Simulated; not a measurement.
# Sr3Ni2O8, a composed functional: a self-consistent calculation at fixed positions

Program: an electronic-structure code (development build), plane waves with its own PAW datasets. The cell is a known structure type with other elements put in, at an estimated volume. It was generated, and needn't be a real material.

## Input

Lengths are in Å, energies in eV and positions fractional. Keys for the starting density, mixing and convergence are left out.

```yaml
crystal:
  lattice:
    - [5.50837619, 0.0, 0.0]
    - [-2.7541876, 4.77039759, 0.0]
    - [-2.7541876, 1.59013253, 6.56519143]
  atoms:
    - { symbol: Sr, position: [0.0, 0.0, 0.0] }
    - { symbol: Sr, position: [0.7975, 0.2025, 0.3925] }
    - { symbol: Sr, position: [0.2025, 0.7975, 0.6075] }
    - { symbol: Ni, position: [0.5945, 0.4055, 0.7835] }
    - { symbol: Ni, position: [0.4055, 0.5945, 0.2165] }
    - { symbol: O, position: [0.6749, 0.3251, 0.0247] }
    - { symbol: O, position: [0.3251, 0.6749, 0.9753] }
    - { symbol: O, position: [0.7274, 0.2726, 0.6999] }
    - { symbol: O, position: [0.7274, 0.7549, 0.6999] }
    - { symbol: O, position: [0.2451, 0.2726, 0.6999] }
    - { symbol: O, position: [0.2726, 0.7274, 0.3001] }
    - { symbol: O, position: [0.7549, 0.7274, 0.3001] }
    - { symbol: O, position: [0.2726, 0.2451, 0.3001] }
kpoints:
  mp_grid: { grid: [4, 4, 3], shift: [0.5, 0.5, 0.0] }
magnetization:
  spin_polarized: false
scf:
  occupations: { method: fermi_dirac }
  lower_state_search: "off"
hamiltonian:
  pseudopotentials: { kind: paw }
  xc: { exchange: r2scan, correlation: pbesol }
total_charge: -2
basis:
  ecutwfc: 500
```

## Result

- Free energy: -26925.7937 eV per cell, -2071.2149 eV per atom (its zero depends on the PAW datasets)
- Energy extrapolated to zero smearing: -26925.5982 eV per cell
- Valence electrons: 116
- k-points at the start of the run: 16
- Spin: not polarised

Electrons near each atom are the smooth valence density's integral over a sphere (radii in Å: Sr 1.40, Ni 1.38, O 0.95). The spheres may overlap, only waves up to 11 Å⁻¹ are summed, and the values aren't ionic charges.

| Atom | Electrons |
|---|---|
| Sr 1 | 8.06 |
| Sr 2 | 8.10 |
| Sr 3 | 8.10 |
| Ni 4 | 21.37 |
| Ni 5 | 21.37 |
| O 6 | 5.87 |
| O 7 | 5.87 |
| O 8 | 5.85 |
| O 9 | 5.85 |
| O 10 | 5.85 |
| O 11 | 5.85 |
| O 12 | 5.85 |
| O 13 | 5.85 |

Long-wave Fourier components of the smooth valence density, as its integral over the cell times exp(-iG·r), in electrons:

| h k l | d, Å | Re | Im |
|---|---|---|---|
| 0 0 1 | 6.565 | 3.08 | 0.00 |
| 0 1 0 | 4.636 | -22.6 | 0.00 |
| 1 0 0 | 4.636 | -22.6 | 0.00 |
| 1 -1 -1 | 4.636 | -22.6 | 0.00 |
| 0 1 1 | 4.293 | 11.7 | 0.00 |
| 1 0 -1 | 4.293 | 11.7 | 0.00 |
| 1 -1 0 | 4.293 | 11.7 | 0.00 |
| 1 0 1 | 3.426 | -22.5 | 0.00 |
| 1 -1 -2 | 3.426 | -22.5 | 0.00 |
| 0 1 -1 | 3.426 | -22.5 | 0.00 |
| 0 0 2 | 3.283 | -32.2 | 0.00 |
| 0 1 2 | 3.037 | 30.5 | 0.00 |
| 1 0 -2 | 3.037 | 30.5 | 0.00 |
| 1 -1 1 | 3.037 | 30.5 | 0.00 |

This state isn't known to be the ground state.
